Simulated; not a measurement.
# MoO6CrSr2, r2SCAN +U: a self-consistent calculation at fixed positions

Program: an electronic-structure code (development build), plane waves with its own PAW datasets. The cell is a known structure type with other elements put in, at an estimated volume. It was generated, and needn't be a real material.

## Input

Lengths are in Å, energies in eV and positions fractional. Keys for the starting density, mixing and convergence are left out.

```yaml
crystal:
  lattice:
    - [0.0, 3.987043, 3.987043]
    - [3.987043, 0.0, 3.987043]
    - [3.987043, 3.987043, 0.0]
  atoms:
    - { symbol: Mo, position: [0.0, 0.0, 0.0] }
    - { symbol: O, position: [0.75, 0.25, 0.25] }
    - { symbol: O, position: [0.25, 0.75, 0.25] }
    - { symbol: O, position: [0.25, 0.75, 0.75] }
    - { symbol: O, position: [0.75, 0.25, 0.75] }
    - { symbol: O, position: [0.25, 0.25, 0.75] }
    - { symbol: O, position: [0.75, 0.75, 0.25] }
    - { symbol: Cr, position: [0.5, 0.5, 0.5] }
    - { symbol: Sr, position: [0.25, 0.25, 0.25] }
    - { symbol: Sr, position: [0.75, 0.75, 0.75] }
kpoints:
  mp_grid: { grid: [4, 4, 4], shift: [0.0, 0.0, 0.0] }
magnetization:
  spin_polarized: true
scf:
  occupations: { method: fermi_dirac }
hamiltonian:
  pseudopotentials: { kind: paw }
  xc: r2scan
  hubbard:
    projectors: all-electron-ortho-atomic
    sites:
      - { species: Cr, l: d, u_eff: 4.94 }
      - { species: Mo, l: d, u_eff: 0.76 }
      - { species: O, l: p, u_eff: 0.0 }
    v: [{ species: [Cr, O], l: [d, p], v: 0.75, r_cut: 2.392 }]
basis:
  ecutwfc: 500
```

## Result

- Free energy: -18880.8412 eV per cell, -1888.0841 eV per atom (its zero depends on the PAW datasets)
- Energy extrapolated to zero smearing: -18880.7976 eV per cell
- Valence electrons: 84
- k-points at the start of the run: 8
- Spin: collinear
- Total spin moment of the cell: about 2.0 μB

Electrons near each atom are the smooth valence density's integral over a sphere (radii in Å: Mo 1.40, O 0.95, Cr 1.40, Sr 1.40). The spheres may overlap, only waves up to 11 Å⁻¹ are summed, and the values aren't ionic charges. The spin moments are the program's own, from other spheres that don't overlap.

| Atom | Electrons | Spin moment, μB |
|---|---|---|
| Mo 1 | 13.18 | -0.58 |
| O 2 | 5.75 | 0.01 |
| O 3 | 5.75 | 0.01 |
| O 4 | 5.75 | 0.01 |
| O 5 | 5.75 | 0.01 |
| O 6 | 5.75 | 0.01 |
| O 7 | 5.75 | 0.01 |
| Cr 8 | 13.90 | 2.42 |
| Sr 9 | 8.00 | 0.00 |
| Sr 10 | 8.00 | 0.00 |

Long-wave Fourier components of the smooth valence density, as its integral over the cell times exp(-iG·r), in electrons:

| h k l | d, Å | Re | Im |
|---|---|---|---|
| 0 0 1 | 4.604 | -1.02 | 0.00 |
| 0 1 0 | 4.604 | -1.02 | 0.00 |
| 1 0 0 | 4.604 | -1.02 | 0.00 |
| 1 1 1 | 4.604 | -1.02 | 0.00 |
| 0 1 1 | 3.987 | 18.3 | 0.00 |
| 1 0 1 | 3.987 | 18.3 | 0.00 |
| 1 1 0 | 3.987 | 18.3 | 0.00 |
| 0 1 -1 | 2.819 | 15.7 | 0.00 |
| 1 0 -1 | 2.819 | 15.7 | 0.00 |
| 1 1 2 | 2.819 | 15.7 | 0.00 |
| 1 2 1 | 2.819 | 15.7 | 0.00 |
| 1 -1 0 | 2.819 | 15.7 | 0.00 |
| 2 1 1 | 2.819 | 15.7 | 0.00 |
| 0 1 2 | 2.404 | -2.07 | 0.00 |

This state isn't known to be the ground state.
